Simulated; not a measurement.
# O3AgN, PBEsol: a self-consistent calculation at fixed positions

Program: an electronic-structure code (development build), plane waves with its own PAW datasets. The cell matches entry 2105347 of the Crystallography Open Database, at 1.005 times its volume per atom.

## Input

Lengths are in Å, energies in eV and positions fractional. Keys for the starting density, mixing and convergence are left out.

```yaml
crystal:
  lattice:
    - [2.602195, 1.502382, 2.83457]
    - [-2.602195, 1.502382, 2.83457]
    - [0.0, -3.004755, 2.83457]
  atoms:
    - { symbol: O, position: [0.5573, 0.1571, 0.5573] }
    - { symbol: O, position: [0.5573, 0.5573, 0.1571] }
    - { symbol: O, position: [0.1571, 0.5573, 0.5573] }
    - { symbol: Ag, position: [0.0, 0.0, 0.0] }
    - { symbol: "N", position: [0.4269, 0.4269, 0.4269] }
kpoints:
  mp_grid: { grid: [5, 5, 5], shift: [0.0, 0.0, 0.0] }
magnetization:
  spin_polarized: false
scf:
  occupations: { method: fermi_dirac, width: 0.0202 }
  lower_state_search: "off"
hamiltonian:
  pseudopotentials: { kind: paw }
  xc: pbesol
basis:
  ecutwfc: 420
```

## Result

- Free energy: -9576.5678 eV per cell, -1915.3136 eV per atom (its zero depends on the PAW datasets)
- Energy extrapolated to zero smearing: -9576.5678 eV per cell
- Valence electrons: 42
- k-points at the start of the run: 19
- Spin: not polarised

Electrons near each atom are the smooth valence density's integral over a sphere (radii in Å: O 0.95, Ag 1.40, N 1.02). The spheres may overlap, only waves up to 11 Å⁻¹ are summed, and the values aren't ionic charges.

| Atom | Electrons |
|---|---|
| O 1 | 6.08 |
| O 2 | 6.08 |
| O 3 | 6.08 |
| Ag 4 | 17.70 |
| N 5 | 7.34 |

Long-wave Fourier components of the smooth valence density, as its integral over the cell times exp(-iG·r), in electrons:

| h k l | d, Å | Re | Im |
|---|---|---|---|
| 0 0 1 | 3.982 | 5.01 | -2.20 |
| 0 1 0 | 3.982 | 5.01 | -2.20 |
| 1 0 0 | 3.982 | 5.01 | -2.20 |
| 0 1 1 | 3.093 | 16.1 | 8.13 |
| 1 0 1 | 3.093 | 16.1 | 8.13 |
| 1 1 0 | 3.093 | 16.1 | 8.13 |
| 1 1 1 | 2.835 | 9.91 | -15.4 |
| 1 -1 0 | 2.602 | 11.3 | 0.00 |
| 0 1 -1 | 2.602 | 11.3 | 0.00 |
| 1 0 -1 | 2.602 | 11.3 | 0.00 |
| 1 -1 1 | 2.178 | 14.5 | -5.58 |
| 1 -1 -1 | 2.178 | 14.5 | 5.58 |
| 1 1 -1 | 2.178 | 14.5 | -5.58 |
| 0 0 2 | 1.991 | 12.9 | -5.20 |

This state isn't known to be the ground state.
